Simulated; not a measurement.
# SnLuPd2P, PBE: a self-consistent calculation at fixed positions

Program: an electronic-structure code (development build), plane waves with its own PAW datasets. The cell is a crystal's, with a point defect. It was generated, and needn't be a real material.

## Input

Lengths are in Å, energies in eV and positions fractional. Keys for the starting density, mixing and convergence are left out.

```yaml
crystal:
  lattice:
    - [0.017448, 3.616998, 3.564868]
    - [3.588363, 0.004392, 3.577924]
    - [3.566611, 3.608302, 0.026144]
  atoms:
    - { symbol: Sn, position: [0.495464, 0.503349, 0.508645] }
    - { symbol: Lu, position: [0.010139, 0.994564, 0.993977] }
    - { symbol: Pd, position: [0.24514, 0.254368, 0.260414] }
    - { symbol: Pd, position: [0.757228, 0.744291, 0.755498] }
    - { symbol: P, position: [0.463237, 0.869054, 0.139726] }
kpoints:
  mp_grid: { grid: [5, 4, 5], shift: [0.5, 0.0, 0.5] }
magnetization:
  spin_polarized: false
scf:
  occupations: { method: fermi_dirac }
  lower_state_search: "off"
hamiltonian:
  pseudopotentials: { kind: paw }
  xc: pbe
basis:
  ecutwfc: 420
```

## Result

- Free energy: -35453.3047 eV per cell, -7090.6609 eV per atom (its zero depends on the PAW datasets)
- Energy extrapolated to zero smearing: -35453.2640 eV per cell
- Valence electrons: 80
- k-points at the start of the run: 51
- Spin: not polarised

Electrons near each atom are the smooth valence density's integral over a sphere (radii in Å: Sn 1.40, Lu 1.40, Pd 1.40, P 1.39). The spheres may overlap, only waves up to 11 Å⁻¹ are summed, and the values aren't ionic charges.

| Atom | Electrons |
|---|---|
| Sn 1 | 12.86 |
| Lu 2 | 22.97 |
| Pd 3 | 17.72 |
| Pd 4 | 17.73 |
| P 5 | 7.70 |

Long-wave Fourier components of the smooth valence density, as its integral over the cell times exp(-iG·r), in electrons:

| h k l | d, Å | Re | Im |
|---|---|---|---|
| 1 1 1 | 4.151 | 7.07 | 0.09 |
| 0 1 0 | 4.144 | 11.0 | 3.11 |
| 1 0 0 | 4.124 | 7.88 | -2.27 |
| 0 0 1 | 4.111 | 11.3 | -0.97 |
| 1 0 1 | 3.610 | -0.19 | 2.33 |
| 0 1 1 | 3.569 | 4.32 | 1.73 |
| 1 1 0 | 3.558 | 0.61 | -2.65 |
| 1 -1 0 | 2.540 | 41.2 | -0.69 |
| 2 1 1 | 2.539 | 43.2 | -1.68 |
| 1 1 2 | 2.537 | 41.2 | -1.25 |
| 1 2 1 | 2.534 | 41.7 | -1.88 |
| 0 1 -1 | 2.530 | 41.9 | 2.58 |
| 1 0 -1 | 2.506 | 41.3 | -1.25 |
| 2 1 2 | 2.176 | 8.53 | -0.14 |

This state isn't known to be the ground state.
